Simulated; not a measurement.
# Se6Cl2Ag2Bi4S, r2SCAN: a self-consistent calculation at fixed positions

Program: an electronic-structure code (development build), plane waves with its own PAW datasets. The cell is a crystal's, with a point defect. It was generated, and needn't be a real material.

## Input

Lengths are in Å, energies in eV and positions fractional. Keys for the starting density, mixing and convergence are left out.

```yaml
crystal:
  lattice:
    - [8.177399, -0.102793, 0.168398]
    - [-0.052941, 4.165035, -0.000819]
    - [-2.567446, 0.032988, 11.277431]
  atoms:
    - { symbol: Se, position: [0.051121, 0.236286, 0.163192] }
    - { symbol: Se, position: [0.961132, 0.826314, 0.860906] }
    - { symbol: Se, position: [0.184479, 0.273128, 0.676927] }
    - { symbol: Se, position: [0.727337, 0.778225, 0.309794] }
    - { symbol: Cl, position: [0.59008, 0.218727, 0.899295] }
    - { symbol: Cl, position: [0.401571, 0.770256, 0.094597] }
    - { symbol: Ag, position: [0.08527, 0.250198, 0.440661] }
    - { symbol: Ag, position: [0.977101, 0.805455, 0.576303] }
    - { symbol: Se, position: [0.687417, 0.341455, 0.603942] }
    - { symbol: Se, position: [0.310682, 0.738064, 0.394997] }
    - { symbol: Bi, position: [0.543673, 0.194729, 0.329159] }
    - { symbol: Bi, position: [0.477152, 0.74753, 0.652956] }
    - { symbol: Bi, position: [0.191562, 0.296034, 0.957771] }
    - { symbol: Bi, position: [0.843104, 0.780397, 0.089815] }
    - { symbol: S, position: [0.320409, 0.719631, 0.874895] }
kpoints:
  mp_grid: { grid: [3, 4, 2], shift: [0.0, 0.5, 0.5] }
magnetization:
  spin_polarized: false
scf:
  occupations: { method: cold, width: 0.2208 }
  lower_state_search: "off"
hamiltonian:
  pseudopotentials: { kind: paw }
  xc: r2scan
total_charge: -2
basis:
  ecutwfc: 500
```

## Result

- Free energy: -100776.0165 eV per cell, -6718.4011 eV per atom (its zero depends on the PAW datasets)
- Energy extrapolated to zero smearing: -100776.0196 eV per cell
- Valence electrons: 216
- k-points at the start of the run: 12
- Spin: not polarised

Electrons near each atom are the smooth valence density's integral over a sphere (radii in Å: Se 1.40, Cl 1.28, Ag 1.40, Bi 1.40, S 1.32). The spheres may overlap, only waves up to 11 Å⁻¹ are summed, and the values aren't ionic charges.

| Atom | Electrons |
|---|---|
| Se 1 | 15.14 |
| Se 2 | 15.02 |
| Se 3 | 15.03 |
| Se 4 | 15.30 |
| Cl 5 | 6.21 |
| Cl 6 | 6.27 |
| Ag 7 | 18.01 |
| Ag 8 | 17.99 |
| Se 9 | 15.05 |
| Se 10 | 15.03 |
| Bi 11 | 12.88 |
| Bi 12 | 12.68 |
| Bi 13 | 12.88 |
| Bi 14 | 12.74 |
| S 15 | 5.49 |

Long-wave Fourier components of the smooth valence density, as its integral over the cell times exp(-iG·r), in electrons:

| h k l | d, Å | Re | Im |
|---|---|---|---|
| 0 0 1 | 11.328 | -26.9 | -0.55 |
| 1 0 0 | 8.009 | 27.4 | -11.4 |
| 1 0 -1 | 7.267 | -2.81 | -4.89 |
| 1 0 1 | 5.994 | 17.6 | 4.80 |
| 0 0 2 | 5.664 | 9.91 | -3.26 |
| 1 0 -2 | 5.139 | 5.84 | 0.17 |
| 1 0 2 | 4.239 | 30.6 | -22.4 |
| 0 1 0 | 4.164 | 7.91 | 4.47 |
| 2 0 -1 | 4.040 | -4.00 | 11.8 |
| 2 0 0 | 4.005 | 11.8 | -20.4 |
| 0 1 1 | 3.909 | 4.10 | -4.42 |
| 0 1 -1 | 3.908 | 4.12 | 8.68 |
| 0 0 3 | 3.776 | 21.0 | 12.8 |
| 1 -1 0 | 3.732 | 31.8 | 13.4 |

This state isn't known to be the ground state.
